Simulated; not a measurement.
# GeCs2F6, PBEsol: a self-consistent calculation at fixed positions

Program: an electronic-structure code (development build), plane waves with its own PAW datasets. The cell matches entry 1010607 of the Crystallography Open Database, at 1.003 times its volume per atom.

## Input

Lengths are in Å, energies in eV and positions fractional. Keys for the starting density, mixing and convergence are left out.

```yaml
crystal:
  lattice:
    - [0.0, 4.49916966, 4.49916966]
    - [4.49916966, 0.0, 4.49916966]
    - [4.49916966, 4.49916966, 0.0]
  atoms:
    - { symbol: Ge, position: [0.0, 0.0, 0.0] }
    - { symbol: Cs, position: [0.25, 0.25, 0.25] }
    - { symbol: Cs, position: [0.75, 0.75, 0.75] }
    - { symbol: F, position: [0.8, 0.2, 0.2] }
    - { symbol: F, position: [0.2, 0.8, 0.2] }
    - { symbol: F, position: [0.2, 0.8, 0.8] }
    - { symbol: F, position: [0.8, 0.2, 0.8] }
    - { symbol: F, position: [0.2, 0.2, 0.8] }
    - { symbol: F, position: [0.8, 0.8, 0.2] }
kpoints:
  mp_grid: { grid: [4, 4, 4], shift: [0.0, 0.0, 0.0] }
magnetization:
  spin_polarized: false
scf:
  occupations: { method: gaussian, width: 0.1353 }
  lower_state_search: "off"
hamiltonian:
  pseudopotentials: { kind: paw }
  xc: pbesol
basis:
  ecutwfc: 420
```

## Result

- Free energy: -20236.1937 eV per cell, -2248.4660 eV per atom (its zero depends on the PAW datasets)
- Energy extrapolated to zero smearing: -20236.1937 eV per cell
- Valence electrons: 74
- k-points at the start of the run: 8
- Spin: not polarised

Electrons near each atom are the smooth valence density's integral over a sphere (radii in Å: Ge 1.40, Cs 1.40, F 0.96). The spheres may overlap, only waves up to 11 Å⁻¹ are summed, and the values aren't ionic charges.

| Atom | Electrons |
|---|---|
| Ge 1 | 15.42 |
| Cs 2 | 6.69 |
| Cs 3 | 6.69 |
| F 4 | 6.73 |
| F 5 | 6.73 |
| F 6 | 6.73 |
| F 7 | 6.73 |
| F 8 | 6.73 |
| F 9 | 6.73 |

Long-wave Fourier components of the smooth valence density, as its integral over the cell times exp(-iG·r), in electrons:

| h k l | d, Å | Re | Im |
|---|---|---|---|
| 0 0 1 | 5.195 | 23.8 | 0.00 |
| 0 1 0 | 5.195 | 23.8 | 0.00 |
| 1 0 0 | 5.195 | 23.8 | 0.00 |
| 1 1 1 | 5.195 | 23.8 | 0.00 |
| 0 1 1 | 4.499 | 15.8 | 0.00 |
| 1 0 1 | 4.499 | 15.8 | 0.00 |
| 1 1 0 | 4.499 | 15.8 | 0.00 |
| 1 2 1 | 3.181 | 9.43 | 0.00 |
| 2 1 1 | 3.181 | 9.43 | 0.00 |
| 0 1 -1 | 3.181 | 9.43 | 0.00 |
| 1 0 -1 | 3.181 | 9.43 | 0.00 |
| 1 1 2 | 3.181 | 9.43 | 0.00 |
| 1 -1 0 | 3.181 | 9.43 | 0.00 |
| 0 1 2 | 2.713 | 6.92 | 0.00 |

This state isn't known to be the ground state.
